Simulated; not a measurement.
# O4Li2Cr2, r2SCAN: a self-consistent calculation at fixed positions

Program: an electronic-structure code (development build), plane waves with its own PAW datasets. The cell is a slab in vacuum. It was generated, and needn't be a real material.

## Input

Lengths are in Å, energies in eV and positions fractional. Keys for the starting density, mixing and convergence are left out.

```yaml
crystal:
  lattice:
    - [2.939503, 0.0, 0.0]
    - [-1.460128, 4.942996, 0.0]
    - [0.0, 0.0, 21.40832783]
  atoms:
    - { symbol: O, position: [0.511503, 0.681997, 0.45494106], spin: 0.0 }
    - { symbol: O, position: [0.906639, 0.550936, 0.5707466], spin: 0.0 }
    - { symbol: O, position: [0.778711, 0.236696, 0.39704175], spin: 0.0 }
    - { symbol: O, position: [0.259316, 0.189407, 0.50939153], spin: 0.0 }
    - { symbol: Li, position: [0.220696, 0.952005, 0.42137912], spin: 0.0 }
    - { symbol: Li, position: [0.605123, 0.847438, 0.54147083], spin: 0.0 }
    - { symbol: Cr, position: [0.884782, 0.429887, 0.48114774], spin: 3.0 }
    - { symbol: Cr, position: [0.328681, 0.32517, 0.60295825], spin: 3.0 }
kpoints:
  mp_grid: { grid: [6, 4, 1], shift: [0.0, 0.0, 0.0] }
magnetization:
  spin_polarized: true
scf:
  occupations: { method: fermi_dirac, width: 0.0116 }
hamiltonian:
  pseudopotentials: { kind: paw }
  xc: r2scan
efield:
  axis: 3
  dipole_correction: true
  amplitude: 0.26
basis:
  ecutwfc: 500
```

## Result

- Free energy: -9451.8634 eV per cell, -1181.4829 eV per atom (its zero depends on the PAW datasets)
- Energy extrapolated to zero smearing: -9451.8632 eV per cell
- Valence electrons: 58
- k-points at the start of the run: 14
- Spin: collinear
- Total spin moment of the cell: about 6.0 μB

Electrons near each atom are the smooth valence density's integral over a sphere (radii in Å: O 0.95, Li 1.40, Cr 1.40). The spheres may overlap, only waves up to 11 Å⁻¹ are summed, and the values aren't ionic charges. The spin moments are the program's own, from other spheres that don't overlap.

| Atom | Electrons | Spin moment, μB |
|---|---|---|
| O 1 | 5.69 | -0.01 |
| O 2 | 5.77 | 0.05 |
| O 3 | 5.41 | -0.76 |
| O 4 | 5.71 | -0.08 |
| Li 5 | 3.21 | 0.00 |
| Li 6 | 3.03 | 0.01 |
| Cr 7 | 13.95 | 2.19 |
| Cr 8 | 13.36 | 2.82 |

Long-wave Fourier components of the smooth valence density, as the integral over the cell of the density times exp(-iG·r), in electrons:

| h k l | d, Å | Re | Im |
|---|---|---|---|
| 0 0 1 | 21.408 | -52.1 | 3.63 |
| 0 0 2 | 10.704 | 36.9 | -5.15 |
| 0 0 3 | 7.136 | -18.2 | 3.62 |
| 0 0 4 | 5.352 | 2.64 | 0.45 |
| 0 1 0 | 4.943 | -17.2 | -16.6 |
| 0 1 1 | 4.816 | 18.9 | 9.40 |
| 0 1 -1 | 4.816 | 12.7 | 18.0 |
| 0 1 2 | 4.488 | -17.0 | -0.02 |
| 0 1 -2 | 4.488 | -7.04 | -13.2 |
| 0 0 5 | 4.282 | 5.59 | -5.47 |
| 0 1 3 | 4.063 | 12.1 | -6.84 |
| 0 1 -3 | 4.063 | 2.28 | 4.44 |
| 0 1 4 | 3.631 | -6.00 | 7.57 |
| 0 1 -4 | 3.631 | 0.29 | 4.24 |

This state isn't known to be the ground state.
